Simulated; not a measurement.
# NdFeO2, PBE +U: a self-consistent calculation at fixed positions

Program: an electronic-structure code (development build), plane waves with its own PAW datasets. The cell is a known structure type with other elements put in, at an estimated volume. It was generated, and needn't be a real material.

## Input

Lengths are in Å, energies in eV and positions fractional. Keys for the starting density, mixing and convergence are left out.

```yaml
crystal:
  lattice:
    - [3.92295576, 0.0, 0.0]
    - [0.0, 3.92295576, 0.0]
    - [0.0, 0.0, 3.41550677]
  symmetry: { detect: false, time_reversal: true }
  atoms:
    - { symbol: Nd, position: [0.5, 0.5, 0.5], spin: 3.0 }
    - { symbol: Fe, position: [0.0, 0.0, 0.0], spin: 4.0 }
    - { symbol: O, position: [0.5, 0.0, 0.0] }
    - { symbol: O, position: [0.0, 0.5, 0.0] }
kpoints:
  mp_grid: { grid: [5, 5, 5], shift: [0.0, 0.0, 0.0] }
magnetization:
  spin_polarized: true
  magnetic_field: -12.29
scf:
  occupations: { method: gaussian, width: 0.2075 }
  lower_state_search: standard
hamiltonian:
  pseudopotentials: { kind: paw }
  xc: pbe
  hubbard:
    projectors: all-electron-ortho-atomic
    sites:
      - { species: Fe, l: d, u_eff: 6.47 }
      - { species: Nd, l: f, u_eff: 6.39 }
basis:
  ecutwfc: 420
```

## Result

- Free energy: -12946.1785 eV per cell, -3236.5446 eV per atom (its zero depends on the PAW datasets)
- Energy extrapolated to zero smearing: -12946.1754 eV per cell
- Valence electrons: 42
- k-points at the start of the run: 63
- Spin: collinear
- Total spin moment of the cell: about -0.3 μB

Electrons near each atom are the smooth valence density's integral over a sphere (radii in Å: Nd 1.40, Fe 1.40, O 0.95). The spheres may overlap, only waves up to 11 Å⁻¹ are summed, and the values aren't ionic charges. The spin moments are the program's own, from other spheres that don't overlap.

| Atom | Electrons | Spin moment, μB |
|---|---|---|
| Nd 1 | 11.45 | 3.00 |
| Fe 2 | 16.07 | -3.17 |
| O 3 | 5.74 | -0.06 |
| O 4 | 5.74 | -0.06 |

Long-wave Fourier components of the smooth valence density, as its integral over the cell times exp(-iG·r), in electrons:

| h k l | d, Å | Re | Im |
|---|---|---|---|
| 0 1 0 | 3.923 | 4.32 | 0.00 |
| 1 0 0 | 3.923 | 4.32 | 0.00 |
| 0 0 1 | 3.416 | 14.2 | 0.00 |
| 1 1 0 | 2.774 | 8.11 | 0.00 |
| 1 -1 0 | 2.774 | 8.30 | 0.00 |
| 0 1 1 | 2.576 | 15.5 | 0.00 |
| 0 1 -1 | 2.576 | 15.5 | 0.00 |
| 1 0 1 | 2.576 | 15.5 | 0.00 |
| 1 0 -1 | 2.576 | 15.5 | 0.00 |
| 1 1 1 | 2.153 | -1.48 | 0.00 |
| 1 1 -1 | 2.153 | -1.47 | 0.00 |
| 1 -1 1 | 2.153 | -1.39 | 0.00 |
| 1 -1 -1 | 2.153 | -1.39 | 0.00 |
| 0 2 0 | 1.962 | 17.2 | 0.00 |

This state isn't known to be the ground state. An open f shell has many self-consistent states, and a run often ends in a higher one.
